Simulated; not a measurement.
# Y4Ge4Co2, BLYP: a self-consistent calculation at fixed positions

Program: an electronic-structure code (development build), plane waves with its own PAW datasets. The cell is a known structure type with other elements put in, then strained and with its atoms displaced. It was generated, and needn't be a real material.

## Input

Lengths are in Å, energies in eV and positions fractional. Keys for the starting density, mixing and convergence are left out.

```yaml
crystal:
  lattice:
    - [7.518435, 0.015066, 0.162395]
    - [0.015066, 7.164269, -0.036951]
    - [0.095647, -0.021763, 4.156854]
  atoms:
    - { symbol: "Y", position: [0.17071, 0.675596, 0.488354] }
    - { symbol: "Y", position: [0.326019, 0.184714, 0.529973] }
    - { symbol: "Y", position: [0.809908, 0.315956, 0.48729] }
    - { symbol: "Y", position: [0.693525, 0.828414, 0.502873] }
    - { symbol: Ge, position: [0.387744, 0.888337, 0.012931] }
    - { symbol: Ge, position: [0.12264, 0.391788, 0.961352] }
    - { symbol: Ge, position: [0.634752, 0.123192, 0.990577] }
    - { symbol: Ge, position: [0.908078, 0.621301, 0.988384] }
    - { symbol: Co, position: [0.990694, 0.991986, 0.02208] }
    - { symbol: Co, position: [0.530416, 0.502555, 0.961535] }
kpoints:
  mp_grid: { grid: [3, 3, 4], shift: [0.0, 0.5, 0.0] }
magnetization:
  spin_polarized: false
scf:
  occupations: { method: fermi_dirac, width: 0.1452 }
  lower_state_search: "off"
hamiltonian:
  pseudopotentials: { kind: paw }
  xc: blyp
basis:
  ecutwfc: 420
```

## Result

- Free energy: -42938.1319 eV per cell, -4293.8132 eV per atom (its zero depends on the PAW datasets)
- Energy extrapolated to zero smearing: -42937.7890 eV per cell
- Valence electrons: 134
- k-points at the start of the run: 19
- Spin: not polarised

Electrons near each atom are the smooth valence density's integral over a sphere (radii in Å: Y 1.40, Ge 1.40, Co 1.39). The spheres may overlap, only waves up to 11 Å⁻¹ are summed, and the values aren't ionic charges.

| Atom | Electrons |
|---|---|
| Y 1 | 8.89 |
| Y 2 | 8.87 |
| Y 3 | 8.91 |
| Y 4 | 8.87 |
| Ge 5 | 13.08 |
| Ge 6 | 13.23 |
| Ge 7 | 13.17 |
| Ge 8 | 13.24 |
| Co 9 | 16.18 |
| Co 10 | 16.13 |

Long-wave Fourier components of the smooth valence density, as its integral over the cell times exp(-iG·r), in electrons:

| h k l | d, Å | Re | Im |
|---|---|---|---|
| 1 0 0 | 7.513 | 2.35 | 4.34 |
| 0 1 0 | 7.164 | -0.13 | 0.63 |
| 1 1 0 | 5.196 | -1.19 | 4.63 |
| 1 -1 0 | 5.173 | -4.03 | -2.25 |
| 0 0 1 | 4.154 | 44.8 | 5.18 |
| 2 0 0 | 3.756 | 14.8 | -4.54 |
| 1 0 1 | 3.706 | 2.29 | -1.17 |
| 0 1 -1 | 3.610 | -2.96 | 8.48 |
| 0 2 0 | 3.582 | 16.4 | 0.80 |
| 0 1 1 | 3.577 | 3.23 | -5.63 |
| 1 0 -1 | 3.568 | 0.56 | 5.63 |
| 2 1 0 | 3.333 | -13.4 | 14.8 |
| 2 -1 0 | 3.321 | 8.74 | 3.13 |
| 1 -1 1 | 3.301 | 5.46 | 1.69 |

This state isn't known to be the ground state.
